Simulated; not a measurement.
# Er2Sr2Cu2Se6, a composed functional: a self-consistent calculation at fixed positions

Program: an electronic-structure code (development build), plane waves with its own PAW datasets. The cell is a known structure type with other elements put in, then strained and with its atoms displaced. It was generated, and needn't be a real material.

## Input

Lengths are in Å, energies in eV and positions fractional. Keys for the starting density, mixing and convergence are left out.

```yaml
crystal:
  lattice:
    - [3.983449, 0.166319, -0.115144]
    - [1.717192, -6.644031, 0.065041]
    - [0.296088, 0.191013, -10.783563]
  atoms:
    - { symbol: Er, position: [0.980344, 0.991212, 0.989321] }
    - { symbol: Er, position: [0.93897, 0.963724, 0.521678] }
    - { symbol: Sr, position: [0.79819, 0.526679, 0.73287] }
    - { symbol: Sr, position: [0.242236, 0.475345, 0.250323] }
    - { symbol: Cu, position: [0.488117, 0.045788, 0.761193] }
    - { symbol: Cu, position: [0.520867, 0.9646, 0.264615] }
    - { symbol: Se, position: [0.275891, 0.250681, 0.946959] }
    - { symbol: Se, position: [0.644934, 0.699888, 0.461248] }
    - { symbol: Se, position: [0.59251, 0.732087, 0.080814] }
    - { symbol: Se, position: [0.401464, 0.24793, 0.557911] }
    - { symbol: Se, position: [0.083455, 0.863211, 0.769226] }
    - { symbol: Se, position: [0.00698, 0.163112, 0.263874] }
kpoints:
  mp_grid: { grid: [5, 3, 2], shift: [0.0, 0.5, 0.0] }
magnetization:
  spin_polarized: false
scf:
  occupations: { method: fermi_dirac }
  lower_state_search: standard
hamiltonian:
  pseudopotentials: { kind: paw }
  xc: { exchange: r2scan, correlation: pbesol }
basis:
  ecutwfc: 500
```

## Result

- Free energy: -77532.9816 eV per cell, -6461.0818 eV per atom (its zero depends on the PAW datasets)
- Energy extrapolated to zero smearing: -77532.6022 eV per cell
- Valence electrons: 198
- k-points at the start of the run: 16
- Spin: not polarised

Electrons near each atom are the smooth valence density's integral over a sphere (radii in Å: Er 1.40, Sr 1.40, Cu 1.40, Se 1.40). The spheres may overlap, only waves up to 11 Å⁻¹ are summed, and the values aren't ionic charges.

| Atom | Electrons |
|---|---|
| Er 1 | 20.19 |
| Er 2 | 20.09 |
| Sr 3 | 8.00 |
| Sr 4 | 8.09 |
| Cu 5 | 18.75 |
| Cu 6 | 18.57 |
| Se 7 | 15.29 |
| Se 8 | 15.24 |
| Se 9 | 15.16 |
| Se 10 | 15.19 |
| Se 11 | 15.49 |
| Se 12 | 15.38 |

Long-wave Fourier components of the smooth valence density, as the integral over the cell of the density times exp(-iG·r), in electrons:

| h k l | d, Å | Re | Im |
|---|---|---|---|
| 0 0 1 | 10.766 | -2.08 | 3.45 |
| 0 1 0 | 6.707 | 68.6 | 2.25 |
| 0 1 -1 | 5.778 | 1.42 | -10.0 |
| 0 1 1 | 5.612 | 6.94 | 4.81 |
| 0 0 2 | 5.383 | 2.10 | 1.22 |
| 0 1 -2 | 4.266 | -10.2 | -1.71 |
| 0 1 2 | 4.133 | 0.24 | 11.5 |
| 1 0 0 | 3.893 | -4.89 | -0.83 |
| 1 0 1 | 3.736 | 16.4 | -8.71 |
| 1 1 0 | 3.725 | -20.1 | -1.36 |
| 1 0 -1 | 3.590 | -1.68 | -19.1 |
| 0 0 3 | 3.589 | -4.92 | 10.9 |
| 1 1 1 | 3.566 | -20.9 | -5.85 |
| 1 1 -1 | 3.475 | 23.6 | -15.9 |

This state isn't known to be the ground state. Spin polarisation was switched off, and a magnetic state may lie much lower.
